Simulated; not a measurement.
# Ru3, r2SCAN: a self-consistent calculation at fixed positions

Program: an electronic-structure code (development build), plane waves with its own PAW datasets. The cell is a crystal's, with a point defect. It was generated, and needn't be a real material.

## Input

Lengths are in Å, energies in eV and positions fractional. Keys for the starting density, mixing and convergence are left out.

```yaml
crystal:
  lattice:
    - [4.051549, -0.024566, -0.042403]
    - [-0.024566, 4.067603, -0.021046]
    - [-0.042403, -0.021046, 3.966267]
  atoms:
    - { symbol: Ru, position: [0.051401, 0.486683, 0.442893] }
    - { symbol: Ru, position: [0.483748, 0.033792, 0.531618] }
    - { symbol: Ru, position: [0.51946, 0.513995, 0.994725] }
kpoints:
  mp_grid: { grid: [5, 5, 5], shift: [0.5, 0.0, 0.5] }
magnetization:
  spin_polarized: false
scf:
  occupations: { method: fermi_dirac }
  lower_state_search: "off"
hamiltonian:
  pseudopotentials: { kind: paw }
  xc: r2scan
basis:
  ecutwfc: 500
```

## Result

- Free energy: -17666.7713 eV per cell, -5888.9238 eV per atom (its zero depends on the PAW datasets)
- Energy extrapolated to zero smearing: -17666.6604 eV per cell
- Valence electrons: 48
- k-points at the start of the run: 63
- Spin: not polarised

Electrons near each atom are the smooth valence density's integral over a sphere (radii in Å: Ru 1.40). The spheres may overlap, only waves up to 11 Å⁻¹ are summed, and the values aren't ionic charges.

| Atom | Electrons |
|---|---|
| Ru 1 | 14.81 |
| Ru 2 | 14.79 |
| Ru 3 | 14.81 |

Long-wave Fourier components of the smooth valence density, as its integral over the cell times exp(-iG·r), in electrons:

| h k l | d, Å | Re | Im |
|---|---|---|---|
| 0 1 0 | 4.067 | -12.0 | -2.50 |
| 1 0 0 | 4.051 | -12.3 | -3.60 |
| 0 0 1 | 3.965 | -10.7 | -1.42 |
| 1 -1 0 | 2.888 | -7.97 | 0.49 |
| 1 0 -1 | 2.864 | -7.35 | 9.98 |
| 0 1 -1 | 2.855 | -9.33 | -1.27 |
| 1 1 0 | 2.853 | -8.90 | 1.31 |
| 0 1 1 | 2.824 | -9.09 | 8.05 |
| 1 0 1 | 2.804 | -8.88 | -0.36 |
| 1 -1 -1 | 2.343 | 18.8 | -1.95 |
| 1 1 -1 | 2.341 | 20.3 | -5.18 |
| 1 -1 1 | 2.326 | 21.6 | 0.49 |
| 1 1 1 | 2.291 | 20.7 | -2.51 |
| 0 2 0 | 2.034 | 17.1 | -2.53 |

This state isn't known to be the ground state.
